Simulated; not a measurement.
# H2Ni, r2SCAN with spin-orbit coupling: a self-consistent calculation at fixed positions

Program: an electronic-structure code (development build), plane waves with its own PAW datasets. The cell is a known structure type with other elements put in, at an estimated volume. It was generated, and needn't be a real material.

## Input

Lengths are in Å, energies in eV and positions fractional. Keys for the starting density, mixing and convergence are left out.

```yaml
crystal:
  lattice:
    - [-1.609894, 1.609894, 2.045658]
    - [1.609894, -1.609894, 2.045658]
    - [1.609894, 1.609894, -2.045658]
  atoms:
    - { symbol: H, position: [0.75, 0.25, 0.5] }
    - { symbol: H, position: [0.25, 0.75, 0.5] }
    - { symbol: Ni, position: [0.0, 0.0, 0.0], spin: 2, spin_axis: [0.52598, 0.52598, -0.66835] }
kpoints:
  mp_grid: { grid: [7, 7, 8], shift: [0.0, 0.0, 0.0] }
magnetization:
  noncollinear: true
  spin_orbit: true
scf:
  occupations: { method: cold, width: 0.0164 }
hamiltonian:
  pseudopotentials: { kind: paw_fr }
  xc: r2scan
basis:
  ecutwfc: 500
```

## Result

- Free energy: -5874.9175 eV per cell, -1958.3058 eV per atom (its zero depends on the PAW datasets)
- Energy extrapolated to zero smearing: -5874.9175 eV per cell
- Valence electrons: 20
- k-points at the start of the run: 116
- Spin: spinor wavefunctions, with every site's spin moment under 0.01 μB

Electrons near each atom are the smooth valence density's integral over a sphere (radii in Å: H 0.66, Ni 1.38). The spheres may overlap, only waves up to 11 Å⁻¹ are summed, and the values aren't ionic charges.

| Atom | Electrons |
|---|---|
| H 1 | 0.63 |
| H 2 | 0.63 |
| Ni 3 | 17.51 |

Long-wave Fourier components of the smooth valence density, as its integral over the cell times exp(-iG·r), in electrons:

| h k l | d, Å | Re | Im |
|---|---|---|---|
| 0 1 0 | 2.530 | 12.4 | 0.00 |
| 0 1 -1 | 2.530 | 12.4 | 0.00 |
| 1 0 0 | 2.530 | 12.4 | 0.00 |
| 1 0 -1 | 2.530 | 12.4 | 0.00 |
| 0 0 1 | 2.277 | 10.6 | 0.00 |
| 1 -1 0 | 2.277 | 10.6 | 0.00 |
| 1 1 -1 | 2.046 | 9.89 | 0.00 |
| 1 -1 1 | 1.610 | 9.12 | 0.00 |
| 1 -1 -1 | 1.610 | 9.12 | 0.00 |
| 2 0 -1 | 1.522 | 8.52 | 0.00 |
| 0 2 -1 | 1.522 | 8.52 | 0.00 |
| 1 1 0 | 1.522 | 8.52 | 0.00 |
| 1 1 -2 | 1.522 | 8.52 | 0.00 |
| 2 -1 -1 | 1.358 | 6.93 | 0.00 |

This state isn't known to be the ground state.
